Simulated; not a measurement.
# Ga2Eu2, LDA with spin-orbit coupling: a self-consistent calculation at fixed positions

Program: an electronic-structure code (development build), plane waves with its own PAW datasets. The cell is a known structure type with other elements put in, at an estimated volume. It was generated, and needn't be a real material.

## Input

Lengths are in Å, energies in eV and positions fractional. Keys for the starting density, mixing and convergence are left out.

```yaml
crystal:
  lattice:
    - [0.0, 3.76372337, 3.76372337]
    - [3.76372337, 0.0, 3.76372337]
    - [3.76372337, 3.76372337, 0.0]
  atoms:
    - { symbol: Ga, position: [0.0, 0.0, 0.0] }
    - { symbol: Ga, position: [0.25, 0.25, 0.25] }
    - { symbol: Eu, position: [0.5, 0.5, 0.5], spin: 7, spin_axis: [-0.59874, 0.76984, 0.22105] }
    - { symbol: Eu, position: [0.75, 0.75, 0.75], spin: 7, spin_axis: [-0.59874, 0.76984, 0.22105] }
kpoints:
  mp_grid: { grid: [4, 4, 4], shift: [0.0, 0.0, 0.0] }
magnetization:
  noncollinear: true
  spin_orbit: true
scf:
  occupations: { method: gaussian, width: 0.0165 }
hamiltonian:
  pseudopotentials: { kind: paw_fr }
  xc: lda
basis:
  ecutwfc: 420
```

## Result

- Free energy: -24563.8581 eV per cell, -6140.9645 eV per atom (its zero depends on the PAW datasets)
- Energy extrapolated to zero smearing: -24563.8579 eV per cell
- Valence electrons: 60
- k-points at the start of the run: 36
- Spin: spinor wavefunctions
- Total spin moment of the cell: about (-8.3, 8.1, 8.2) μB

Electrons near each atom are the smooth valence density's integral over a sphere (radii in Å: Ga 1.40, Eu 1.40). The spheres may overlap, only waves up to 11 Å⁻¹ are summed, and the values aren't ionic charges. The spin moments are the program's own, under a smooth weight round each atom that overlaps its neighbours', so an atom can show some of a neighbour's spin and they needn't add up to the total.

| Atom | Electrons | Spin moment (x, y, z), μB |
|---|---|---|
| Ga 1 | 11.83 | 0.00, 0.00, 0.00 |
| Ga 2 | 11.83 | 0.00, 0.00, 0.00 |
| Eu 3 | 14.89 | -3.74, 3.64, 3.73 |
| Eu 4 | 14.89 | -3.74, 3.64, 3.73 |

Long-wave Fourier components of the smooth valence density, as its integral over the cell times exp(-iG·r), in electrons:

| h k l | d, Å | Re | Im |
|---|---|---|---|
| 0 0 1 | 4.346 | -1.76 | 1.76 |
| 0 1 0 | 4.346 | -1.76 | 1.76 |
| 1 0 0 | 4.346 | -1.76 | 1.76 |
| 1 1 1 | 4.346 | -1.76 | -1.76 |
| 0 1 -1 | 2.661 | 34.2 | 0.00 |
| 1 0 -1 | 2.661 | 34.2 | 0.00 |
| 1 1 2 | 2.661 | 34.2 | 0.00 |
| 1 2 1 | 2.661 | 34.2 | 0.00 |
| 1 -1 0 | 2.661 | 34.2 | 0.00 |
| 2 1 1 | 2.661 | 34.2 | 0.00 |
| 0 1 2 | 2.270 | 0.34 | 0.34 |
| 0 2 1 | 2.270 | 0.34 | 0.34 |
| 1 0 2 | 2.270 | 0.34 | 0.34 |
| 1 1 -1 | 2.270 | 0.34 | -0.34 |

This state isn't known to be the ground state.
